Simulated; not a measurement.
# NiFe, PBE: a self-consistent calculation at fixed positions

Program: an electronic-structure code (development build), plane waves with its own PAW datasets. The cell is a known structure type with other elements put in, at an estimated volume, with no exact symmetry. It was generated, and needn't be a real material.

## Input

Lengths are in Å, energies in eV and positions fractional. Keys for the starting density, mixing and convergence are left out.

```yaml
crystal:
  lattice:
    - [2.59430221, -0.02067262, -0.04000214]
    - [-0.01509414, 2.49569437, 0.0794636]
    - [-0.01297976, 0.12734061, 3.51325625]
  atoms:
    - { symbol: Ni, position: [0.007292555, 0.984617225, 0.004411304], spin: 1.86, spin_axis: [-0.78548, -0.55463, -0.2746] }
    - { symbol: Fe, position: [0.489576469, 0.493949082, 0.480055134], spin: 3.72, spin_axis: [0.09829, -0.98984, -0.10272] }
kpoints:
  mp_grid: { grid: [7, 7, 5], shift: [0.0, 0.0, 0.0] }
magnetization:
  noncollinear: true
  spin_orbit: false
scf:
  occupations: { method: fermi_dirac, width: 0.1164 }
hamiltonian:
  pseudopotentials: { kind: paw }
  xc: pbe
basis:
  ecutwfc: 420
```

## Result

The moments were held by a constraint that the input above leaves out: spin_locking {"lock_directions": true}.

- Free energy: -10320.1422 eV per cell, -5160.0711 eV per atom (its zero depends on the PAW datasets)
- Energy extrapolated to zero smearing: -10320.0939 eV per cell
- Valence electrons: 34
- k-points at the start of the run: 123
- Spin: spinor wavefunctions
- Total spin moment of the cell: about (-0.1, -2.8, -0.4) μB

Electrons near each atom are the smooth valence density's integral over a sphere (radii in Å: Ni 1.38, Fe 1.40). The spheres may overlap, only waves up to 11 Å⁻¹ are summed, and the values aren't ionic charges. The spin moments are the program's own, under a smooth weight round each atom that overlaps its neighbours', so an atom can show some of a neighbour's spin and they needn't add up to the total.

| Atom | Electrons | Spin moment (x, y, z), μB |
|---|---|---|
| Ni 1 | 17.99 | -0.39, -0.32, -0.14 |
| Fe 2 | 15.91 | 0.25, -2.47, -0.26 |

Long-wave Fourier components of the smooth valence density, as its integral over the cell times exp(-iG·r), in electrons:

| h k l | d, Å | Re | Im |
|---|---|---|---|
| 0 0 1 | 3.507 | 2.26 | -1.96 |
| 1 0 0 | 2.594 | 2.20 | -1.26 |
| 0 1 0 | 2.491 | 2.14 | 0.81 |
| 1 0 -1 | 2.104 | 19.6 | -0.72 |
| 0 1 1 | 2.099 | 19.5 | 2.17 |
| 1 0 1 | 2.067 | 19.2 | 0.85 |
| 0 1 -1 | 1.969 | 18.4 | 0.56 |
| 1 -1 0 | 1.809 | 17.0 | -1.15 |
| 1 1 0 | 1.785 | 16.8 | 1.24 |
| 0 0 2 | 1.753 | 16.3 | 1.30 |
| 1 -1 -1 | 1.650 | 1.93 | -0.34 |
| 1 1 1 | 1.614 | 2.10 | -1.29 |
| 1 -1 1 | 1.568 | 1.87 | -2.35 |
| 1 1 -1 | 1.568 | 1.89 | 0.78 |
